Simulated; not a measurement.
# Pb4O2F2Ag2, PBEsol: a self-consistent calculation at fixed positions

Program: an electronic-structure code (development build), plane waves with its own PAW datasets. The cell is a known structure type with other elements put in, at an estimated volume. It was generated, and needn't be a real material.

## Input

Lengths are in Å, energies in eV and positions fractional. Keys for the starting density, mixing and convergence are left out.

```yaml
crystal:
  lattice:
    - [-5.574318, 0.0, 0.0]
    - [0.0, -5.574318, 0.0]
    - [0.0, 2.787159, 6.110219]
  atoms:
    - { symbol: Pb, position: [0.7771, 0.89635, 0.2927] }
    - { symbol: Pb, position: [0.2229, 0.39635, 0.2927] }
    - { symbol: Pb, position: [0.7771, 0.60365, 0.7073] }
    - { symbol: Pb, position: [0.2229, 0.10365, 0.7073] }
    - { symbol: O, position: [0.0, 0.25, 0.5] }
    - { symbol: O, position: [0.0, 0.75, 0.5] }
    - { symbol: F, position: [0.5, 0.25, 0.5] }
    - { symbol: F, position: [0.5, 0.75, 0.5] }
    - { symbol: Ag, position: [0.7742, 0.25, 0.0] }
    - { symbol: Ag, position: [0.2258, 0.75, 0.0] }
kpoints:
  mp_grid: { grid: [3, 4, 3], shift: [0.0, 0.5, 0.0] }
magnetization:
  spin_polarized: false
scf:
  occupations: { method: fermi_dirac }
  lower_state_search: "off"
hamiltonian:
  pseudopotentials: { kind: paw }
  xc: pbesol
basis:
  ecutwfc: 420
```

## Result

- Free energy: -64784.7118 eV per cell, -6478.4712 eV per atom (its zero depends on the PAW datasets)
- Energy extrapolated to zero smearing: -64784.6986 eV per cell
- Valence electrons: 120
- k-points at the start of the run: 12
- Spin: not polarised

Electrons near each atom are the smooth valence density's integral over a sphere (radii in Å: Pb 1.40, O 0.95, F 0.96, Ag 1.40). The spheres may overlap, only waves up to 11 Å⁻¹ are summed, and the values aren't ionic charges.

| Atom | Electrons |
|---|---|
| Pb 1 | 11.99 |
| Pb 2 | 11.99 |
| Pb 3 | 11.99 |
| Pb 4 | 11.99 |
| O 5 | 5.66 |
| O 6 | 5.66 |
| F 7 | 6.69 |
| F 8 | 6.69 |
| Ag 9 | 17.98 |
| Ag 10 | 17.98 |

Long-wave Fourier components of the smooth valence density, as its integral over the cell times exp(-iG·r), in electrons:

| h k l | d, Å | Re | Im |
|---|---|---|---|
| 0 0 1 | 6.110 | -2.57 | 0.00 |
| 1 0 0 | 5.574 | 10.8 | 0.00 |
| 1 0 1 | 4.118 | 4.86 | 0.00 |
| 1 0 -1 | 4.118 | 4.86 | 0.00 |
| 1 1 0 | 3.751 | 6.85 | 0.00 |
| 1 -1 0 | 3.751 | -6.85 | 0.00 |
| 1 1 -1 | 3.751 | 6.85 | 0.00 |
| 1 -1 1 | 3.751 | -6.85 | 0.00 |
| 0 0 2 | 3.055 | 19.5 | 0.00 |
| 1 1 1 | 2.833 | 49.5 | 0.00 |
| 1 1 -2 | 2.833 | 49.5 | 0.00 |
| 1 -1 2 | 2.833 | -49.5 | 0.00 |
| 1 -1 -1 | 2.833 | -49.5 | 0.00 |
| 0 2 -1 | 2.787 | -32.4 | 0.00 |

This state isn't known to be the ground state.
